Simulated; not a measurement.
# Li3BrSb, PBEsol: a self-consistent calculation at fixed positions

Program: an electronic-structure code (development build), plane waves with its own PAW datasets. The cell is a known structure type with other elements put in, then strained and with its atoms displaced. It was generated, and needn't be a real material.

## Input

Lengths are in Å, energies in eV and positions fractional. Keys for the starting density, mixing and convergence are left out.

```yaml
crystal:
  lattice:
    - [4.317551, -0.020165, -0.029111]
    - [-0.020165, 4.444224, -0.000238]
    - [-0.029111, -0.000238, 4.540909]
  atoms:
    - { symbol: Li, position: [0.521189, 0.000683, 0.980352] }
    - { symbol: Li, position: [0.015487, 0.494902, 0.990359] }
    - { symbol: Li, position: [0.044048, 0.011594, 0.498513] }
    - { symbol: Br, position: [0.509926, 0.501361, 0.454751] }
    - { symbol: Sb, position: [0.996407, 0.989042, 0.968578] }
kpoints:
  mp_grid: { grid: [4, 4, 4], shift: [0.5, 0.5, 0.0] }
magnetization:
  spin_polarized: false
scf:
  occupations: { method: gaussian, width: 0.1426 }
  lower_state_search: "off"
hamiltonian:
  pseudopotentials: { kind: paw }
  xc: pbesol
basis:
  ecutwfc: 420
```

## Result

- Free energy: -9753.1199 eV per cell, -1950.6240 eV per atom (its zero depends on the PAW datasets)
- Energy extrapolated to zero smearing: -9753.0987 eV per cell
- Valence electrons: 31
- k-points at the start of the run: 32
- Spin: not polarised

Electrons near each atom are the smooth valence density's integral over a sphere (radii in Å: Li 1.40, Br 1.40, Sb 1.40). The spheres may overlap, only waves up to 11 Å⁻¹ are summed, and the values aren't ionic charges.

| Atom | Electrons |
|---|---|
| Li 1 | 3.56 |
| Li 2 | 3.33 |
| Li 3 | 3.23 |
| Br 4 | 5.98 |
| Sb 5 | 13.68 |

Long-wave Fourier components of the smooth valence density, as its integral over the cell times exp(-iG·r), in electrons:

| h k l | d, Å | Re | Im |
|---|---|---|---|
| 0 0 1 | 4.541 | 9.26 | 1.39 |
| 0 1 0 | 4.444 | 9.20 | 0.59 |
| 1 0 0 | 4.317 | 9.07 | 0.02 |
| 0 1 -1 | 3.176 | 10.5 | -2.17 |
| 0 1 1 | 3.176 | 10.2 | 3.52 |
| 1 0 -1 | 3.150 | 10.4 | -1.97 |
| 1 -1 0 | 3.111 | 10.4 | -0.48 |
| 1 0 1 | 3.108 | 10.2 | 3.15 |
| 1 1 0 | 3.082 | 10.2 | 0.36 |
| 1 -1 -1 | 2.578 | 0.62 | -0.09 |
| 1 1 -1 | 2.562 | 0.88 | 1.12 |
| 1 -1 1 | 2.555 | 0.63 | 1.16 |
| 1 1 1 | 2.539 | 0.47 | 2.36 |
| 0 0 2 | 2.270 | 12.0 | 3.95 |

This state isn't known to be the ground state.
